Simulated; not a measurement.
# W2Co2B2, PBE with spin-orbit coupling: a self-consistent calculation at fixed positions

Program: an electronic-structure code (development build), plane waves with its own PAW datasets. The cell is a known structure type with other elements put in, at an estimated volume. It was generated, and needn't be a real material.

## Input

Lengths are in Å, energies in eV and positions fractional. Keys for the starting density, mixing and convergence are left out.

```yaml
crystal:
  lattice:
    - [3.099844, 0.0, 0.0]
    - [1.549922, -6.731966, 0.0]
    - [0.0, 0.0, -3.00341]
  atoms:
    - { symbol: W, position: [0.91002, 0.17996, 0.75], spin: 1, spin_axis: [1.0, 0.0, 0.0] }
    - { symbol: W, position: [0.08998, 0.82004, 0.25], spin: 1, spin_axis: [1.0, 0.0, 0.0] }
    - { symbol: Co, position: [0.30058, 0.39884, 0.25], spin: 3, spin_axis: [1.0, 0.0, 0.0] }
    - { symbol: Co, position: [0.69942, 0.60116, 0.75], spin: 3, spin_axis: [1.0, 0.0, 0.0] }
    - { symbol: B, position: [0.4645, 0.071, 0.25] }
    - { symbol: B, position: [0.5355, 0.929, 0.75] }
kpoints:
  mp_grid: { grid: [6, 3, 6], shift: [0.0, 0.0, 0.5] }
magnetization:
  noncollinear: true
  spin_orbit: true
scf:
  occupations: { method: methfessel_paxton, width: 0.0304 }
hamiltonian:
  pseudopotentials: { kind: paw_fr }
  xc: pbe
basis:
  ecutwfc: 420
```

## Result

- Free energy: -31384.7163 eV per cell, -5230.7861 eV per atom (its zero depends on the PAW datasets)
- Energy extrapolated to zero smearing: -31384.7163 eV per cell
- Valence electrons: 68
- k-points at the start of the run: 30
- Spin: spinor wavefunctions
- Total spin moment of the cell: about (1.8, 0.2, 0.0) μB

Electrons near each atom are the smooth valence density's integral over a sphere (radii in Å: W 1.40, Co 1.39, B 1.15). The spheres may overlap, only waves up to 11 Å⁻¹ are summed, and the values aren't ionic charges. The spin moments are the program's own, under a smooth weight round each atom that overlaps its neighbours', so an atom can show some of a neighbour's spin and they needn't add up to the total.

| Atom | Electrons | Spin moment (x, y, z), μB |
|---|---|---|
| W 1 | 12.92 | -0.01, 0.00, 0.00 |
| W 2 | 12.92 | -0.01, 0.00, 0.00 |
| Co 3 | 17.03 | 0.92, 0.10, 0.00 |
| Co 4 | 17.03 | 0.92, 0.10, 0.00 |
| B 5 | 3.62 | 0.00, 0.00, 0.00 |
| B 6 | 3.62 | 0.00, 0.00, 0.00 |

Long-wave Fourier components of the smooth valence density, as the integral over the cell of the density times exp(-iG·r), in electrons:

| h k l | d, Å | Re | Im |
|---|---|---|---|
| 0 1 0 | 6.732 | -10.6 | 0.00 |
| 0 2 0 | 3.366 | -0.61 | 0.00 |
| 1 0 0 | 3.021 | 1.81 | 0.00 |
| 1 1 0 | 3.021 | 1.81 | 0.00 |
| 0 1 1 | 2.743 | -3.48 | 0.00 |
| 0 1 -1 | 2.743 | 3.48 | 0.00 |
| 1 2 0 | 2.551 | 15.6 | 0.00 |
| 1 -1 0 | 2.551 | 15.6 | 0.00 |
| 0 3 0 | 2.244 | -2.01 | 0.00 |
| 0 2 1 | 2.241 | 26.2 | 0.00 |
| 0 2 -1 | 2.241 | -26.2 | 0.00 |
| 1 0 1 | 2.130 | -24.1 | 0.00 |
| 1 0 -1 | 2.130 | 24.1 | 0.00 |
| 1 1 1 | 2.130 | 24.1 | 0.00 |

This state isn't known to be the ground state.
